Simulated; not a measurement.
# S4InTe, a composed functional: a self-consistent calculation at fixed positions

Program: an electronic-structure code (development build), plane waves with its own PAW datasets. The cell is a known structure type with other elements put in, at an estimated volume. It was generated, and needn't be a real material.

## Input

Lengths are in Å, energies in eV and positions fractional. Keys for the starting density, mixing and convergence are left out.

```yaml
crystal:
  lattice:
    - [0.0, 5.866348, 0.0]
    - [5.866348, 0.0, 0.0]
    - [2.933174, 2.933174, -4.725003]
  atoms:
    - { symbol: S, position: [0.3691, 0.4359, 0.7396] }
    - { symbol: S, position: [0.5641, 0.1087, 0.2604] }
    - { symbol: S, position: [0.8913, 0.8245, 0.7396] }
    - { symbol: S, position: [0.1755, 0.6309, 0.2604] }
    - { symbol: In, position: [0.0, 0.0, 0.0] }
    - { symbol: Te, position: [0.25, 0.75, 0.5] }
kpoints:
  mp_grid: { grid: [2, 2, 2], shift: [0, 0, 0] }
magnetization:
  spin_polarized: false
scf:
  occupations: { method: fermi_dirac }
hamiltonian:
  pseudopotentials: { kind: paw }
  xc:
    exchange: hjs_pbesol
    correlation: pbesol
    exx: { coeff: 0.259, omega: 0.274 }
basis:
  ecutwfc: 420
```

## Result

The hybrid ran on the mesh above. Its free energy and density were then corrected to a 4×4×4 mesh, by adding the change that a PBEsol run showed between the two meshes.

- Free energy: -16037.1648 eV per cell, -2672.8608 eV per atom (its zero depends on the PAW datasets)
- Valence electrons: 53
- k-points at the start of the run: 4
- Spin: not polarised

Electrons near each atom are the smooth valence density's integral over a sphere (radii in Å: S 1.32, In 1.40, Te 1.40). The spheres may overlap, only waves up to 11 Å⁻¹ are summed, and the values aren't ionic charges.

| Atom | Electrons |
|---|---|
| S 1 | 5.51 |
| S 2 | 5.51 |
| S 3 | 5.51 |
| S 4 | 5.51 |
| In 5 | 11.45 |
| Te 6 | 15.03 |

Long-wave Fourier components of the smooth valence density, as its integral over the cell times exp(-iG·r), in electrons:

| h k l | d, Å | Re | Im |
|---|---|---|---|
| 0 1 0 | 4.984 | 8.54 | 15.2 |
| 0 1 1 | 4.984 | 8.54 | -15.2 |
| 1 0 0 | 4.984 | 8.54 | -15.2 |
| 1 0 1 | 4.984 | 8.54 | 15.2 |
| 0 0 1 | 4.725 | -3.51 | 0.00 |
| 1 1 1 | 4.148 | -2.40 | 0.00 |
| 1 -1 0 | 4.148 | -2.40 | 0.00 |
| 1 1 0 | 3.117 | 17.3 | 10.5 |
| 1 1 2 | 3.117 | 17.3 | -10.5 |
| 1 -1 1 | 3.117 | 17.3 | 10.5 |
| 1 -1 -1 | 3.117 | 17.3 | -10.5 |
| 0 2 1 | 2.933 | 7.70 | 0.00 |
| 2 0 1 | 2.933 | 7.70 | 0.00 |
| 0 1 2 | 2.775 | 7.97 | 7.25 |

This state isn't known to be the ground state.
